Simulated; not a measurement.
# GdB6, PBE: a self-consistent calculation at fixed positions

Program: an electronic-structure code (development build), plane waves with its own PAW datasets. The cell is a known structure type with other elements put in, then strained and with its atoms displaced. It was generated, and needn't be a real material.

## Input

Lengths are in Å, energies in eV and positions fractional. Keys for the starting density, mixing and convergence are left out.

```yaml
crystal:
  lattice:
    - [4.140007, 0.01962, 0.002658]
    - [0.01962, 4.153246, -0.010209]
    - [0.002658, -0.010209, 4.180144]
  atoms:
    - { symbol: Gd, position: [0.994511, 0.996372, 6.6e-05] }
    - { symbol: B, position: [0.205786, 0.504043, 0.500217] }
    - { symbol: B, position: [0.488456, 0.210958, 0.502718] }
    - { symbol: B, position: [0.809809, 0.497753, 0.503342] }
    - { symbol: B, position: [0.495048, 0.797716, 0.497638] }
    - { symbol: B, position: [0.491697, 0.503617, 0.200239] }
    - { symbol: B, position: [0.496677, 0.496845, 0.799528] }
kpoints:
  mp_grid: { grid: [4, 4, 4], shift: [0.5, 0.5, 0.5] }
magnetization:
  spin_polarized: false
scf:
  occupations: { method: fermi_dirac }
  lower_state_search: "off"
hamiltonian:
  pseudopotentials: { kind: paw }
  xc: pbe
basis:
  ecutwfc: 420
```

## Result

- Free energy: -10264.0347 eV per cell, -1466.2907 eV per atom (its zero depends on the PAW datasets)
- Energy extrapolated to zero smearing: -10263.6085 eV per cell
- Valence electrons: 36
- k-points at the start of the run: 32
- Spin: not polarised

Electrons near each atom are the smooth valence density's integral over a sphere (radii in Å: Gd 1.40, B 1.15). The spheres may overlap, only waves up to 11 Å⁻¹ are summed, and the values aren't ionic charges.

| Atom | Electrons |
|---|---|
| Gd 1 | 15.76 |
| B 2 | 3.74 |
| B 3 | 3.60 |
| B 4 | 3.46 |
| B 5 | 3.53 |
| B 6 | 3.55 |
| B 7 | 3.57 |

Long-wave Fourier components of the smooth valence density, as its integral over the cell times exp(-iG·r), in electrons:

| h k l | d, Å | Re | Im |
|---|---|---|---|
| 0 0 1 | 4.180 | 6.20 | 0.05 |
| 0 1 0 | 4.153 | 6.05 | 0.30 |
| 1 0 0 | 4.140 | 6.25 | 0.02 |
| 0 1 -1 | 2.953 | 11.5 | 0.29 |
| 1 1 0 | 2.946 | 11.5 | 0.76 |
| 1 0 1 | 2.943 | 11.3 | 0.55 |
| 1 0 -1 | 2.939 | 11.4 | 0.54 |
| 0 1 1 | 2.939 | 11.6 | 0.21 |
| 1 -1 0 | 2.918 | 11.4 | 0.23 |
| 1 1 -1 | 2.411 | 10.3 | 0.46 |
| 1 1 1 | 2.405 | 10.2 | 0.44 |
| 1 -1 1 | 2.398 | 10.3 | 0.10 |
| 1 -1 -1 | 2.388 | 10.0 | 0.11 |
| 0 0 2 | 2.090 | 8.63 | -0.04 |

This state isn't known to be the ground state.
